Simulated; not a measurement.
# FeSi2, RPBE: a self-consistent calculation at fixed positions

Program: an electronic-structure code (development build), plane waves with its own PAW datasets. The cell is a known structure type with other elements put in, at an estimated volume. It was generated, and needn't be a real material.

## Input

Lengths are in Å, energies in eV and positions fractional. Keys for the starting density, mixing and convergence are left out.

```yaml
crystal:
  lattice:
    - [0.0, 2.71159972, 2.71159972]
    - [2.71159972, 0.0, 2.71159972]
    - [2.71159972, 2.71159972, 0.0]
  atoms:
    - { symbol: Fe, position: [0.0, 0.0, 0.0] }
    - { symbol: Si, position: [0.25, 0.25, 0.25] }
    - { symbol: Si, position: [0.75, 0.75, 0.75] }
kpoints:
  mp_grid: { grid: [6, 6, 6], shift: [0.0, 0.0, 0.0] }
magnetization:
  spin_polarized: false
scf:
  occupations: { method: fermi_dirac }
  lower_state_search: "off"
hamiltonian:
  pseudopotentials: { kind: paw }
  xc: rpbe
basis:
  ecutwfc: 420
```

## Result

- Free energy: -5763.7453 eV per cell, -1921.2484 eV per atom (its zero depends on the PAW datasets)
- Energy extrapolated to zero smearing: -5763.7110 eV per cell
- Valence electrons: 24
- k-points at the start of the run: 16
- Spin: not polarised

Electrons near each atom are the smooth valence density's integral over a sphere (radii in Å: Fe 1.40, Si 1.40). The spheres may overlap, only waves up to 11 Å⁻¹ are summed, and the values aren't ionic charges.

| Atom | Electrons |
|---|---|
| Fe 1 | 16.63 |
| Si 2 | 3.70 |
| Si 3 | 3.70 |

Long-wave Fourier components of the smooth valence density, as the integral over the cell of the density times exp(-iG·r), in electrons:

| h k l | d, Å | Re | Im |
|---|---|---|---|
| 0 0 1 | 3.131 | 11.8 | 0.00 |
| 0 1 0 | 3.131 | 11.8 | 0.00 |
| 1 0 0 | 3.131 | 11.8 | 0.00 |
| 1 1 1 | 3.131 | 11.8 | 0.00 |
| 0 1 1 | 2.712 | 9.33 | 0.00 |
| 1 0 1 | 2.712 | 9.33 | 0.00 |
| 1 1 0 | 2.712 | 9.33 | 0.00 |
| 0 1 -1 | 1.917 | 7.87 | 0.00 |
| 1 0 -1 | 1.917 | 7.87 | 0.00 |
| 1 1 2 | 1.917 | 7.87 | 0.00 |
| 1 -1 0 | 1.917 | 7.87 | 0.00 |
| 1 2 1 | 1.917 | 7.87 | 0.00 |
| 2 1 1 | 1.917 | 7.87 | 0.00 |
| 0 1 2 | 1.635 | 6.57 | 0.00 |

This state isn't known to be the ground state. Spin polarisation was switched off, and a magnetic state may lie much lower.
